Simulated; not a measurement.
# Fe6P3, PBEsol: a self-consistent calculation at fixed positions

Program: an electronic-structure code (development build), plane waves with its own PAW datasets. The cell is strained, with displaced atoms. It was generated, and needn't be a real material.

## Input

Lengths are in Å, energies in eV and positions fractional. Keys for the starting density, mixing and convergence are left out.

```yaml
crystal:
  lattice:
    - [2.923229, 4.82098, -0.0161]
    - [-2.865081, 4.787409, 0.05271]
    - [-0.041818, 0.012846, 3.496773]
  atoms:
    - { symbol: Fe, position: [0.282482, 0.73777, 0.997195] }
    - { symbol: Fe, position: [0.740822, 0.994063, 0.002749] }
    - { symbol: Fe, position: [0.987138, 0.274417, 0.994503] }
    - { symbol: Fe, position: [0.602591, 0.404897, 0.498944] }
    - { symbol: Fe, position: [0.390421, 0.009518, 0.488582] }
    - { symbol: Fe, position: [0.992199, 0.563213, 0.48682] }
    - { symbol: P, position: [0.010315, 0.97997, 0.51804] }
    - { symbol: P, position: [0.350461, 0.318106, 0.004195] }
    - { symbol: P, position: [0.650558, 0.700786, 0.941985] }
kpoints:
  mp_grid: { grid: [4, 4, 5], shift: [0.0, 0.5, 0.5] }
magnetization:
  spin_polarized: false
scf:
  occupations: { method: cold, width: 0.1528 }
  lower_state_search: "off"
hamiltonian:
  pseudopotentials: { kind: paw }
  xc: pbesol
basis:
  ecutwfc: 420
```

## Result

- Free energy: -28916.6901 eV per cell, -3212.9656 eV per atom (its zero depends on the PAW datasets)
- Energy extrapolated to zero smearing: -28916.6801 eV per cell
- Valence electrons: 111
- k-points at the start of the run: 40
- Spin: not polarised

Electrons near each atom are the smooth valence density's integral over a sphere (radii in Å: Fe 1.40, P 1.39). The spheres may overlap, only waves up to 11 Å⁻¹ are summed, and the values aren't ionic charges.

| Atom | Electrons |
|---|---|
| Fe 1 | 16.78 |
| Fe 2 | 16.95 |
| Fe 3 | 16.61 |
| Fe 4 | 16.06 |
| Fe 5 | 16.33 |
| Fe 6 | 16.07 |
| P 7 | 5.47 |
| P 8 | 5.54 |
| P 9 | 6.12 |

Long-wave Fourier components of the smooth valence density, as its integral over the cell times exp(-iG·r), in electrons:

| h k l | d, Å | Re | Im |
|---|---|---|---|
| 1 0 0 | 4.984 | 1.64 | 1.41 |
| 0 1 0 | 4.931 | 1.22 | -2.05 |
| 1 1 0 | 4.804 | 0.74 | -5.47 |
| 0 0 1 | 3.496 | 2.40 | -0.49 |
| 1 -1 0 | 2.893 | -23.7 | 2.12 |
| 0 1 1 | 2.885 | 14.1 | 2.86 |
| 1 0 -1 | 2.885 | 11.7 | 1.02 |
| 1 0 1 | 2.840 | 10.6 | 0.96 |
| 1 1 1 | 2.837 | 15.1 | 3.45 |
| 0 1 -1 | 2.820 | 14.3 | 3.08 |
| 2 1 0 | 2.816 | -26.3 | -2.47 |
| 1 1 -1 | 2.816 | 13.2 | 0.45 |
| 1 2 0 | 2.788 | -17.8 | 5.20 |
| 2 0 0 | 2.492 | 5.81 | 5.56 |

This state isn't known to be the ground state.
